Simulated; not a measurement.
# Nb5Tl2, a composed functional: a self-consistent calculation at fixed positions

Program: an electronic-structure code (development build), plane waves with its own PAW datasets. The cell is a crystal's, with a point defect. It was generated, and needn't be a real material.

## Input

Lengths are in Å, energies in eV and positions fractional. Keys for the starting density, mixing and convergence are left out.

```yaml
crystal:
  lattice:
    - [5.208571, -0.006558, 0.060772]
    - [-0.006558, 5.061708, -0.020998]
    - [0.060772, -0.020998, 5.215752]
  atoms:
    - { symbol: Nb, position: [0.500722, 0.760552, 0.993916] }
    - { symbol: Nb, position: [0.760134, 0.996567, 0.504402] }
    - { symbol: Nb, position: [0.508961, 0.253216, 0.000443] }
    - { symbol: Nb, position: [0.99738, 0.510983, 0.741759] }
    - { symbol: Nb, position: [0.985949, 0.486368, 0.255362] }
    - { symbol: Tl, position: [0.997678, 0.000813, 0.001532] }
    - { symbol: Tl, position: [0.50075, 0.508801, 0.510296] }
kpoints:
  mp_grid: { grid: [4, 4, 4], shift: [0.5, 0.5, 0.0] }
magnetization:
  spin_polarized: false
scf:
  occupations: { method: fermi_dirac, width: 0.0139 }
  lower_state_search: "off"
hamiltonian:
  pseudopotentials: { kind: paw }
  xc: { exchange: { rpw86: 0.68, rpbe: 0.32 }, correlation: pbe }
basis:
  ecutwfc: 420
```

## Result

- Free energy: -45914.1437 eV per cell, -6559.1634 eV per atom (its zero depends on the PAW datasets)
- Energy extrapolated to zero smearing: -45914.1409 eV per cell
- Valence electrons: 91
- k-points at the start of the run: 32
- Spin: not polarised

Electrons near each atom are the smooth valence density's integral over a sphere (radii in Å: Nb 1.40, Tl 1.40). The spheres may overlap, only waves up to 11 Å⁻¹ are summed, and the values aren't ionic charges.

| Atom | Electrons |
|---|---|
| Nb 1 | 11.62 |
| Nb 2 | 11.28 |
| Nb 3 | 11.61 |
| Nb 4 | 11.56 |
| Nb 5 | 11.56 |
| Tl 6 | 11.78 |
| Tl 7 | 11.74 |

Long-wave Fourier components of the smooth valence density, as its integral over the cell times exp(-iG·r), in electrons:

| h k l | d, Å | Re | Im |
|---|---|---|---|
| 0 0 1 | 5.215 | 9.45 | 1.22 |
| 1 0 0 | 5.207 | 0.59 | 12.2 |
| 0 1 0 | 5.062 | -9.61 | 0.54 |
| 1 0 1 | 3.728 | -0.81 | -8.62 |
| 0 1 -1 | 3.647 | 11.1 | -0.34 |
| 1 0 -1 | 3.643 | -1.52 | -6.69 |
| 1 -1 0 | 3.634 | 0.02 | 7.93 |
| 1 1 0 | 3.625 | 0.63 | 6.68 |
| 0 1 1 | 3.617 | 7.71 | -1.07 |
| 1 -1 1 | 3.013 | -0.58 | -6.47 |
| 1 1 1 | 2.991 | -1.04 | -5.88 |
| 1 1 -1 | 2.962 | 1.78 | -6.33 |
| 1 -1 -1 | 2.951 | -0.69 | -7.10 |
| 0 0 2 | 2.607 | 17.4 | -0.96 |

This state isn't known to be the ground state.
